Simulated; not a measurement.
# LuP, PBE: a self-consistent calculation at fixed positions

Program: an electronic-structure code (development build), plane waves with its own PAW datasets. The cell is a known structure type with other elements put in, then strained and with its atoms displaced. It was generated, and needn't be a real material.

## Input

Lengths are in Å, energies in eV and positions fractional. Keys for the starting density, mixing and convergence are left out.

```yaml
crystal:
  lattice:
    - [0.101344, 2.810758, 2.903609]
    - [2.824138, 0.092837, 2.912117]
    - [2.865713, 2.86084, 0.051262]
  atoms:
    - { symbol: Lu, position: [0.987694, 0.983809, 0.008749] }
    - { symbol: P, position: [0.508334, 0.479633, 0.498882] }
kpoints:
  mp_grid: { grid: [6, 6, 6], shift: [0.5, 0.5, 0.0] }
magnetization:
  spin_polarized: false
scf:
  occupations: { method: cold, width: 0.0206 }
  lower_state_search: "off"
hamiltonian:
  pseudopotentials: { kind: paw }
  xc: pbe
basis:
  ecutwfc: 420
```

## Result

- Free energy: -15491.1764 eV per cell, -7745.5882 eV per atom (its zero depends on the PAW datasets)
- Energy extrapolated to zero smearing: -15491.1764 eV per cell
- Valence electrons: 30
- k-points at the start of the run: 108
- Spin: not polarised

Electrons near each atom are the smooth valence density's integral over a sphere (radii in Å: Lu 1.40, P 1.39). The spheres may overlap, only waves up to 11 Å⁻¹ are summed, and the values aren't ionic charges.

| Atom | Electrons |
|---|---|
| Lu 1 | 22.81 |
| P 2 | 4.62 |

Long-wave Fourier components of the smooth valence density, as its integral over the cell times exp(-iG·r), in electrons:

| h k l | d, Å | Re | Im |
|---|---|---|---|
| 1 1 1 | 3.353 | 15.8 | 2.07 |
| 0 0 1 | 3.274 | 15.8 | -1.01 |
| 0 1 0 | 3.206 | 15.6 | 1.53 |
| 1 0 0 | 3.193 | 15.6 | 1.49 |
| 1 1 0 | 2.881 | 18.2 | 3.11 |
| 0 1 1 | 2.791 | 17.9 | 0.98 |
| 1 0 1 | 2.786 | 17.9 | 0.29 |
| 1 2 1 | 2.026 | 12.7 | 2.92 |
| 1 1 2 | 2.024 | 13.0 | 0.90 |
| 2 1 1 | 2.018 | 12.7 | 2.54 |
| 0 1 -1 | 1.989 | 12.6 | 1.98 |
| 1 0 -1 | 1.985 | 12.6 | 1.62 |
| 1 -1 0 | 1.924 | 12.2 | -0.33 |
| 2 2 1 | 1.753 | 10.4 | 3.24 |

This state isn't known to be the ground state.
